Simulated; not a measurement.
# Cu2Sc2O4, a composed functional: a self-consistent calculation at fixed positions

Program: an electronic-structure code (development build), plane waves with its own PAW datasets. The cell matches entry 4000165 of the Crystallography Open Database, at 0.991 times its volume per atom.

## Input

Lengths are in Å, energies in eV and positions fractional. Keys for the starting density, mixing and convergence are left out.

```yaml
crystal:
  lattice:
    - [3.22184125, 0.0, 0.0]
    - [-1.61092062, 2.79019528, 0.0]
    - [0.0, 0.0, 11.38387231]
  atoms:
    - { symbol: Cu, position: [0.3333, 0.6667, 0.25] }
    - { symbol: Cu, position: [0.6666, 0.3333, 0.75] }
    - { symbol: Sc, position: [0.0, 0.0, 0.0] }
    - { symbol: Sc, position: [0.0, 0.0, 0.5] }
    - { symbol: O, position: [0.3333, 0.6667, 0.08976] }
    - { symbol: O, position: [0.6666, 0.3333, 0.58976] }
    - { symbol: O, position: [0.3333, 0.6667, 0.41024] }
    - { symbol: O, position: [0.6667, 0.3334, 0.91024] }
kpoints:
  mp_grid: { grid: [4, 4, 1], shift: [0, 0, 0] }
magnetization:
  spin_polarized: false
scf:
  occupations: { method: gaussian, width: 0.2492 }
hamiltonian:
  pseudopotentials: { kind: paw }
  xc:
    exchange: pbe
    correlation: pbe
    exx: { coeff: 0.218, omega: 0.321 }
basis:
  ecutwfc: 420
```

## Result

The hybrid ran on the mesh above. Its free energy and density were then corrected to a 6×6×2 mesh, by adding the change that a PBE run showed between the two meshes.

- Free energy: -19799.2535 eV per cell, -2474.9067 eV per atom (its zero depends on the PAW datasets)
- Valence electrons: 84
- k-points at the start of the run: 10
- Spin: not polarised

Electrons near each atom are the smooth valence density's integral over a sphere (radii in Å: Cu 1.40, Sc 1.40, O 0.95). The spheres may overlap, only waves up to 11 Å⁻¹ are summed, and the values aren't ionic charges.

| Atom | Electrons |
|---|---|
| Cu 1 | 19.06 |
| Cu 2 | 19.06 |
| Sc 3 | 9.89 |
| Sc 4 | 9.88 |
| O 5 | 5.82 |
| O 6 | 5.82 |
| O 7 | 5.82 |
| O 8 | 5.82 |

Long-wave Fourier components of the smooth valence density, as its integral over the cell times exp(-iG·r), in electrons:

| h k l | d, Å | Re | Im |
|---|---|---|---|
| 0 0 2 | 5.692 | -7.24 | 0.00 |
| 0 0 4 | 2.846 | 29.6 | 0.00 |
| 1 0 0 | 2.790 | -11.0 | -0.01 |
| 1 -1 0 | 2.790 | -11.0 | -0.01 |
| 0 1 0 | 2.790 | -11.0 | 0.00 |
| 1 0 1 | 2.710 | -31.8 | -0.01 |
| 1 0 -1 | 2.710 | 31.8 | 0.01 |
| 1 -1 1 | 2.710 | 31.8 | 0.01 |
| 1 -1 -1 | 2.710 | -31.8 | -0.01 |
| 0 1 1 | 2.710 | 31.8 | 0.00 |
| 0 1 -1 | 2.710 | -31.8 | 0.00 |
| 1 0 2 | 2.505 | 20.5 | 0.01 |
| 1 0 -2 | 2.505 | 20.5 | 0.00 |
| 1 -1 2 | 2.505 | 20.5 | 0.00 |

This state isn't known to be the ground state.
